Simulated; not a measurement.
# Mg3Si2O9, r2SCAN: a self-consistent calculation at fixed positions

Program: an electronic-structure code (development build), plane waves with its own PAW datasets. The cell matches entry 9004509 of the Crystallography Open Database, at 1.025 times its volume per atom.

## Input

Lengths are in Å, energies in eV and positions fractional. Keys for the starting density, mixing and convergence are left out.

```yaml
crystal:
  lattice:
    - [5.37706617, 0.0, 0.0]
    - [-2.68853308, 4.65667239, 0.0]
    - [0.0, 0.0, 7.38451764]
  atoms:
    - { symbol: Mg, position: [0.3327, 0.0, 0.456] }
    - { symbol: Mg, position: [0.0, 0.3327, 0.456] }
    - { symbol: Mg, position: [0.6673, 0.6673, 0.456] }
    - { symbol: Si, position: [0.33333, 0.66667, 0.077] }
    - { symbol: Si, position: [0.66667, 0.33333, 0.077] }
    - { symbol: O, position: [0.33333, 0.66667, 0.2918] }
    - { symbol: O, position: [0.66667, 0.33333, 0.2918] }
    - { symbol: O, position: [0.501, 0.0, 0.993] }
    - { symbol: O, position: [0.0, 0.501, 0.993] }
    - { symbol: O, position: [0.499, 0.499, 0.993] }
    - { symbol: O, position: [0.662, 0.0, 0.592] }
    - { symbol: O, position: [0.0, 0.662, 0.592] }
    - { symbol: O, position: [0.338, 0.338, 0.592] }
    - { symbol: O, position: [0.0, 0.0, 0.303] }
kpoints:
  mp_grid: { grid: [4, 4, 3], shift: [0.0, 0.0, 0.0] }
magnetization:
  spin_polarized: false
scf:
  occupations: { method: cold, width: 0.0805 }
  lower_state_search: "off"
hamiltonian:
  pseudopotentials: { kind: paw }
  xc: r2scan
basis:
  ecutwfc: 500
```

## Result

- Free energy: -12178.7817 eV per cell, -869.9130 eV per atom (its zero depends on the PAW datasets)
- Energy extrapolated to zero smearing: -12178.7815 eV per cell
- Valence electrons: 92
- k-points at the start of the run: 9
- Spin: not polarised

Electrons near each atom are the smooth valence density's integral over a sphere (radii in Å: Mg 1.40, Si 1.40, O 0.95). The spheres may overlap, only waves up to 11 Å⁻¹ are summed, and the values aren't ionic charges.

| Atom | Electrons |
|---|---|
| Mg 1 | 9.57 |
| Mg 2 | 9.57 |
| Mg 3 | 9.57 |
| Si 4 | 6.78 |
| Si 5 | 6.78 |
| O 6 | 5.91 |
| O 7 | 5.91 |
| O 8 | 5.90 |
| O 9 | 5.90 |
| O 10 | 5.90 |
| O 11 | 5.48 |
| O 12 | 5.48 |
| O 13 | 5.48 |
| O 14 | 5.47 |

Long-wave Fourier components of the smooth valence density, as its integral over the cell times exp(-iG·r), in electrons:

| h k l | d, Å | Re | Im |
|---|---|---|---|
| 0 0 1 | 7.385 | -23.1 | -16.6 |
| 0 1 0 | 4.657 | -7.66 | 0.00 |
| 1 0 0 | 4.657 | -7.66 | 0.00 |
| 1 -1 0 | 4.657 | -7.66 | 0.00 |
| 0 1 1 | 3.939 | -6.66 | 0.62 |
| 0 1 -1 | 3.939 | -6.66 | -0.62 |
| 1 0 1 | 3.939 | -6.66 | 0.62 |
| 1 0 -1 | 3.939 | -6.66 | -0.62 |
| 1 -1 1 | 3.939 | -6.66 | 0.62 |
| 1 -1 -1 | 3.939 | -6.66 | -0.62 |
| 0 0 2 | 3.692 | 29.4 | 5.66 |
| 0 1 2 | 2.893 | -4.42 | 1.04 |
| 0 1 -2 | 2.893 | -4.42 | -1.04 |
| 1 0 2 | 2.893 | -4.42 | 1.04 |

This state isn't known to be the ground state.
